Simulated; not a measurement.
# Si2Os2Sm, r2SCAN: a self-consistent calculation at fixed positions

Program: an electronic-structure code (development build), plane waves with its own PAW datasets. The cell is a known structure type with other elements put in, then strained and with its atoms displaced. It was generated, and needn't be a real material.

## Input

Lengths are in Å, energies in eV and positions fractional. Keys for the starting density, mixing and convergence are left out.

```yaml
crystal:
  lattice:
    - [0.019633, 4.175591, 0.009977]
    - [4.203063, 0.019633, -0.005894]
    - [2.11834, 2.085776, -5.070363]
  atoms:
    - { symbol: Si, position: [0.386898, 0.405971, 0.224075] }
    - { symbol: Si, position: [0.625919, 0.605295, 0.711077] }
    - { symbol: Os, position: [0.752941, 0.30858, 0.506928] }
    - { symbol: Os, position: [0.228386, 0.744984, 0.511499] }
    - { symbol: Sm, position: [0.029383, 0.047355, 0.965791] }
kpoints:
  mp_grid: { grid: [5, 5, 4], shift: [0.0, 0.0, 0.5] }
magnetization:
  spin_polarized: false
scf:
  occupations: { method: gaussian, width: 0.272 }
  lower_state_search: standard
hamiltonian:
  pseudopotentials: { kind: paw }
  xc: r2scan
basis:
  ecutwfc: 500
```

## Result

- Free energy: -32327.8915 eV per cell, -6465.5783 eV per atom (its zero depends on the PAW datasets)
- Energy extrapolated to zero smearing: -32327.7851 eV per cell
- Valence electrons: 56
- k-points at the start of the run: 50
- Spin: not polarised

Electrons near each atom are the smooth valence density's integral over a sphere (radii in Å: Si 1.40, Os 1.40, Sm 1.40). The spheres may overlap, only waves up to 11 Å⁻¹ are summed, and the values aren't ionic charges.

| Atom | Electrons |
|---|---|
| Si 1 | 3.60 |
| Si 2 | 4.90 |
| Os 3 | 15.28 |
| Os 4 | 15.10 |
| Sm 5 | 13.69 |

Long-wave Fourier components of the smooth valence density, as the integral over the cell of the density times exp(-iG·r), in electrons:

| h k l | d, Å | Re | Im |
|---|---|---|---|
| 0 0 1 | 5.072 | -14.1 | 4.20 |
| 0 1 1 | 3.887 | 12.8 | -2.21 |
| 0 1 0 | 3.879 | 2.68 | -2.29 |
| 1 0 0 | 3.868 | 9.49 | -1.72 |
| 1 0 1 | 3.855 | 6.84 | -0.12 |
| 1 1 1 | 2.976 | -6.95 | 1.01 |
| 1 -1 0 | 2.948 | -6.87 | -3.14 |
| 0 1 2 | 2.638 | 5.96 | 2.24 |
| 1 0 -1 | 2.634 | 6.51 | -3.36 |
| 0 1 -1 | 2.631 | 10.8 | -4.21 |
| 1 0 2 | 2.622 | 9.05 | 2.18 |
| 1 1 0 | 2.568 | 21.2 | -5.03 |
| 1 1 2 | 2.565 | 21.2 | -3.87 |
| 1 -1 -1 | 2.555 | 21.3 | 3.57 |

This state isn't known to be the ground state. Spin polarisation was switched off, and a magnetic state may lie much lower.
